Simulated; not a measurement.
# S8Lu3Cd2, r2SCAN: a self-consistent calculation at fixed positions

Program: an electronic-structure code (development build), plane waves with its own PAW datasets. The cell is a crystal's, with a point defect. It was generated, and needn't be a real material.

## Input

Lengths are in Å, energies in eV and positions fractional. Keys for the starting density, mixing and convergence are left out.

```yaml
crystal:
  lattice:
    - [0.047766, 5.325591, 5.505881]
    - [5.466696, 0.013427, 5.54022]
    - [5.355115, 5.248349, 0.125008]
  atoms:
    - { symbol: S, position: [0.376316, 0.387068, 0.375168] }
    - { symbol: S, position: [0.380943, 0.864601, 0.880999] }
    - { symbol: S, position: [0.378722, 0.376003, 0.869399] }
    - { symbol: S, position: [0.873084, 0.381559, 0.877391] }
    - { symbol: S, position: [0.860061, 0.380795, 0.369551] }
    - { symbol: S, position: [0.863735, 0.869172, 0.878076] }
    - { symbol: S, position: [0.378225, 0.857266, 0.38216] }
    - { symbol: S, position: [0.875659, 0.876577, 0.379014] }
    - { symbol: Lu, position: [0.638988, 0.618842, 0.618412] }
    - { symbol: Lu, position: [0.628546, 0.619835, 0.131201] }
    - { symbol: Lu, position: [0.633612, 0.119054, 0.617951] }
    - { symbol: Cd, position: [0.00587, 0.002052, 0.998611] }
    - { symbol: Cd, position: [0.253537, 0.251999, 0.25178] }
kpoints:
  mp_grid: { grid: [3, 3, 3], shift: [0.5, 0.0, 0.0] }
magnetization:
  spin_polarized: false
scf:
  occupations: { method: fermi_dirac }
  lower_state_search: "off"
hamiltonian:
  pseudopotentials: { kind: paw }
  xc: r2scan
basis:
  ecutwfc: 500
```

## Result

- Free energy: -68029.9010 eV per cell, -5233.0693 eV per atom (its zero depends on the PAW datasets)
- Energy extrapolated to zero smearing: -68029.7413 eV per cell
- Valence electrons: 163
- k-points at the start of the run: 14
- Spin: not polarised

Electrons near each atom are the smooth valence density's integral over a sphere (radii in Å: S 1.32, Lu 1.40, Cd 1.40). The spheres may overlap, only waves up to 11 Å⁻¹ are summed, and the values aren't ionic charges.

| Atom | Electrons |
|---|---|
| S 1 | 5.34 |
| S 2 | 5.50 |
| S 3 | 5.31 |
| S 4 | 5.37 |
| S 5 | 5.56 |
| S 6 | 5.33 |
| S 7 | 5.32 |
| S 8 | 5.39 |
| Lu 9 | 22.88 |
| Lu 10 | 22.99 |
| Lu 11 | 22.89 |
| Cd 12 | 19.02 |
| Cd 13 | 18.94 |

Long-wave Fourier components of the smooth valence density, as its integral over the cell times exp(-iG·r), in electrons:

| h k l | d, Å | Re | Im |
|---|---|---|---|
| 1 1 1 | 6.275 | 1.55 | -0.27 |
| 0 1 0 | 6.255 | 0.02 | -1.55 |
| 1 0 0 | 6.205 | -28.2 | 32.2 |
| 0 0 1 | 6.086 | -0.05 | -3.90 |
| 1 1 0 | 5.458 | 0.32 | -21.9 |
| 0 1 1 | 5.385 | 0.29 | 21.9 |
| 1 0 1 | 5.279 | 0.41 | -21.3 |
| 1 2 1 | 3.891 | 11.6 | -3.45 |
| 2 1 1 | 3.828 | 49.9 | -2.93 |
| 1 -1 0 | 3.793 | 49.6 | -1.73 |
| 1 0 -1 | 3.778 | 49.2 | -5.19 |
| 0 1 -1 | 3.763 | 11.2 | -1.98 |
| 1 1 2 | 3.747 | 11.2 | 0.91 |
| 2 2 1 | 3.316 | 25.6 | -28.8 |

This state isn't known to be the ground state.
